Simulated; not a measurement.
# Se2Cu2Ir2O2, PBE +U with spin-orbit coupling: a self-consistent calculation at fixed positions

Program: an electronic-structure code (development build), plane waves with its own PAW datasets. The cell is a known structure type with other elements put in, at an estimated volume. It was generated, and needn't be a real material.

## Input

Lengths are in Å, energies in eV and positions fractional. Keys for the starting density, mixing and convergence are left out.

```yaml
crystal:
  lattice:
    - [3.699902, 0.0, 0.0]
    - [0.0, 3.699902, 0.0]
    - [0.0, 0.0, 7.873185]
  atoms:
    - { symbol: Se, position: [0.25, 0.25, 0.67] }
    - { symbol: Se, position: [0.75, 0.75, 0.33] }
    - { symbol: Cu, position: [0.25, 0.75, 0.5], spin: 1, spin_axis: [0.0, 0.0, 1.0] }
    - { symbol: Cu, position: [0.75, 0.25, 0.5], spin: -1, spin_axis: [0.0, 0.0, 1.0] }
    - { symbol: Ir, position: [0.25, 0.25, 0.1508], spin: 1, spin_axis: [0.0, 0.0, 1.0] }
    - { symbol: Ir, position: [0.75, 0.75, 0.8492], spin: -1, spin_axis: [0.0, 0.0, 1.0] }
    - { symbol: O, position: [0.25, 0.75, 0.0] }
    - { symbol: O, position: [0.75, 0.25, 0.0] }
kpoints:
  mp_grid: { grid: [5, 5, 3], shift: [0.0, 0.0, 0.5] }
magnetization:
  noncollinear: true
  spin_orbit: true
scf:
  occupations: { method: fermi_dirac }
hamiltonian:
  pseudopotentials: { kind: paw_fr }
  xc: pbe
  hubbard:
    projectors: all-electron-ortho-atomic
    sites:
      - { species: Cu, l: d, u: 2.8, j: 0.8 }
      - { species: Ir, l: d, u: 3.8, j: 0.41 }
basis:
  ecutwfc: 420
```

## Result

- Free energy: -49245.1625 eV per cell, -6155.6453 eV per atom (its zero depends on the PAW datasets)
- Energy extrapolated to zero smearing: -49245.1041 eV per cell
- Valence electrons: 116
- k-points at the start of the run: 22
- Spin: spinor wavefunctions
- Total spin moment of the cell: about (0.0, 0.0, 0.0) μB

Electrons near each atom are the smooth valence density's integral over a sphere (radii in Å: Se 1.40, Cu 1.40, Ir 1.40, O 0.95). The spheres may overlap, only waves up to 11 Å⁻¹ are summed, and the values aren't ionic charges. The spin moments are the program's own, under a smooth weight round each atom that overlaps its neighbours', so an atom can show some of a neighbour's spin and they needn't add up to the total.

| Atom | Electrons | Spin moment (x, y, z), μB |
|---|---|---|
| Se 1 | 15.43 | 0.00, 0.00, -0.01 |
| Se 2 | 15.43 | 0.00, 0.00, 0.01 |
| Cu 3 | 19.31 | 0.00, 0.00, 0.00 |
| Cu 4 | 19.31 | 0.00, 0.00, 0.00 |
| Ir 5 | 15.60 | 0.00, 0.00, 1.24 |
| Ir 6 | 15.60 | 0.00, 0.00, -1.24 |
| O 7 | 5.58 | 0.00, 0.00, 0.00 |
| O 8 | 5.58 | 0.00, 0.00, 0.00 |

Eigenvalues of the Hubbard occupation matrices (spin and orbital together):

- Cu 3 3d: 0.96 0.96 0.97 0.97 0.98 0.98 0.98 0.98 0.99 0.99
- Cu 4 3d: 0.96 0.96 0.97 0.97 0.98 0.98 0.98 0.98 0.99 0.99
- Ir 5 5d: 0.25 0.25 0.34 0.85 0.90 0.93 0.96 0.97 0.98 0.98
- Ir 6 5d: 0.25 0.25 0.34 0.85 0.90 0.93 0.96 0.97 0.98 0.98

Long-wave Fourier components of the smooth valence density, as its integral over the cell times exp(-iG·r), in electrons:

| h k l | d, Å | Re | Im |
|---|---|---|---|
| 0 0 1 | 7.873 | -21.1 | 0.00 |
| 0 0 2 | 3.937 | 21.0 | 0.00 |
| 0 1 1 | 3.349 | 2.70 | 0.00 |
| 0 1 -1 | 3.349 | -2.70 | 0.00 |
| 1 0 1 | 3.349 | 2.70 | 0.00 |
| 1 0 -1 | 3.349 | -2.70 | 0.00 |
| 0 1 2 | 2.696 | -33.7 | 0.00 |
| 0 1 -2 | 2.696 | 33.7 | 0.00 |
| 1 0 2 | 2.696 | -33.7 | 0.00 |
| 1 0 -2 | 2.696 | 33.7 | 0.00 |
| 0 0 3 | 2.624 | -16.1 | 0.00 |
| 1 1 0 | 2.616 | -1.74 | 0.00 |
| 1 -1 0 | 2.616 | 1.74 | 0.00 |
| 1 1 1 | 2.483 | -19.0 | 0.00 |

This state isn't known to be the ground state.
